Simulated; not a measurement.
# BiCuCs2K6, r2SCAN +U: a self-consistent calculation at fixed positions

Program: an electronic-structure code (development build), plane waves with its own PAW datasets. The cell is a known structure type with other elements put in, at an estimated volume. It was generated, and needn't be a real material.

## Input

Lengths are in Å, energies in eV and positions fractional. Keys for the starting density, mixing and convergence are left out.

```yaml
crystal:
  lattice:
    - [0.0, 5.757551, 5.757551]
    - [5.757551, 0.0, 5.757551]
    - [5.757551, 5.757551, 0.0]
  atoms:
    - { symbol: Bi, position: [0.0, 0.0, 0.0] }
    - { symbol: Cu, position: [0.5, 0.5, 0.5] }
    - { symbol: Cs, position: [0.25, 0.25, 0.25] }
    - { symbol: Cs, position: [0.75, 0.75, 0.75] }
    - { symbol: K, position: [0.25055, 0.74945, 0.25055] }
    - { symbol: K, position: [0.25055, 0.74945, 0.74945] }
    - { symbol: K, position: [0.74945, 0.25055, 0.74945] }
    - { symbol: K, position: [0.74945, 0.25055, 0.25055] }
    - { symbol: K, position: [0.25055, 0.25055, 0.74945] }
    - { symbol: K, position: [0.74945, 0.74945, 0.25055] }
kpoints:
  mp_grid: { grid: [3, 3, 3], shift: [0.0, 0.0, 0.0] }
magnetization:
  spin_polarized: false
scf:
  occupations: { method: fermi_dirac, width: 0.0658 }
  lower_state_search: "off"
hamiltonian:
  pseudopotentials: { kind: paw }
  xc: r2scan
  hubbard:
    projectors: all-electron-ortho-atomic
    sites: [{ species: Cu, l: d, u_eff: 5.56 }]
basis:
  ecutwfc: 500
```

## Result

- Free energy: -39663.5719 eV per cell, -3966.3572 eV per atom (its zero depends on the PAW datasets)
- Energy extrapolated to zero smearing: -39663.5177 eV per cell
- Valence electrons: 106
- k-points at the start of the run: 4
- Spin: not polarised

Electrons near each atom are the smooth valence density's integral over a sphere (radii in Å: Bi 1.40, Cu 1.40, Cs 1.40, K 1.40). The spheres may overlap, only waves up to 11 Å⁻¹ are summed, and the values aren't ionic charges.

| Atom | Electrons |
|---|---|
| Bi 1 | 13.26 |
| Cu 2 | 18.41 |
| Cs 3 | 6.66 |
| Cs 4 | 6.66 |
| K 5 | 7.94 |
| K 6 | 7.94 |
| K 7 | 7.94 |
| K 8 | 7.94 |
| K 9 | 7.94 |
| K 10 | 7.94 |

Eigenvalues of the Hubbard occupation matrices (for one spin):

- Cu 2 3d: 1.00 1.00 1.00 1.00 1.00

Long-wave Fourier components of the smooth valence density, as its integral over the cell times exp(-iG·r), in electrons:

| h k l | d, Å | Re | Im |
|---|---|---|---|
| 0 0 1 | 6.648 | -4.94 | 0.00 |
| 0 1 0 | 6.648 | -4.94 | 0.00 |
| 1 0 0 | 6.648 | -4.94 | 0.00 |
| 1 1 1 | 6.648 | -4.94 | 0.00 |
| 0 1 1 | 5.758 | 32.5 | 0.00 |
| 1 0 1 | 5.758 | 32.5 | 0.00 |
| 1 1 0 | 5.758 | 32.5 | 0.00 |
| 1 2 1 | 4.071 | 23.9 | 0.00 |
| 2 1 1 | 4.071 | 23.9 | 0.00 |
| 0 1 -1 | 4.071 | 23.9 | 0.00 |
| 1 0 -1 | 4.071 | 23.9 | 0.00 |
| 1 1 2 | 4.071 | 23.9 | 0.00 |
| 1 -1 0 | 4.071 | 23.9 | 0.00 |
| 0 1 2 | 3.472 | -6.32 | 0.00 |

This state isn't known to be the ground state.
